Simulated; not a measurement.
# ZrRu, r2SCAN: a self-consistent calculation at fixed positions

Program: an electronic-structure code (development build), plane waves with its own PAW datasets. The cell is a known structure type with other elements put in, then strained and with its atoms displaced. It was generated, and needn't be a real material.

## Input

Lengths are in Å, energies in eV and positions fractional. Keys for the starting density, mixing and convergence are left out.

```yaml
crystal:
  lattice:
    - [3.085805, 0.004938, -0.003731]
    - [0.004938, 3.116248, 0.023919]
    - [-0.003731, 0.023919, 3.078116]
  atoms:
    - { symbol: Zr, position: [0.988817, 0.005838, 0.013531] }
    - { symbol: Ru, position: [0.534887, 0.506908, 0.475623] }
kpoints:
  mp_grid: { grid: [6, 6, 6], shift: [0.5, 0.5, 0.5] }
magnetization:
  spin_polarized: false
scf:
  occupations: { method: fermi_dirac, width: 0.0152 }
  lower_state_search: "off"
hamiltonian:
  pseudopotentials: { kind: paw }
  xc: r2scan
basis:
  ecutwfc: 500
```

## Result

- Free energy: -10086.4404 eV per cell, -5043.2202 eV per atom (its zero depends on the PAW datasets)
- Energy extrapolated to zero smearing: -10086.4402 eV per cell
- Valence electrons: 28
- k-points at the start of the run: 108
- Spin: not polarised

Electrons near each atom are the smooth valence density's integral over a sphere (radii in Å: Zr 1.40, Ru 1.40). The spheres may overlap, only waves up to 11 Å⁻¹ are summed, and the values aren't ionic charges.

| Atom | Electrons |
|---|---|
| Zr 1 | 10.63 |
| Ru 2 | 15.67 |

Long-wave Fourier components of the smooth valence density, as the integral over the cell of the density times exp(-iG·r), in electrons:

| h k l | d, Å | Re | Im |
|---|---|---|---|
| 0 1 0 | 3.116 | -3.83 | 0.21 |
| 1 0 0 | 3.086 | -3.58 | 2.63 |
| 0 0 1 | 3.078 | -3.71 | -2.06 |
| 0 1 1 | 2.207 | 10.5 | 0.28 |
| 1 1 0 | 2.196 | 10.2 | -1.62 |
| 1 -1 0 | 2.189 | 10.3 | -0.77 |
| 1 0 -1 | 2.182 | 9.82 | -1.85 |
| 1 0 1 | 2.176 | 10.3 | -0.49 |
| 0 1 -1 | 2.173 | 10.1 | -1.11 |
| 1 1 1 | 1.796 | -2.18 | 0.38 |
| 1 -1 -1 | 1.795 | -1.99 | 1.97 |
| 1 1 -1 | 1.780 | -1.79 | 2.12 |
| 1 -1 1 | 1.773 | -2.16 | 0.15 |
| 0 2 0 | 1.558 | 4.95 | -0.41 |

This state isn't known to be the ground state.
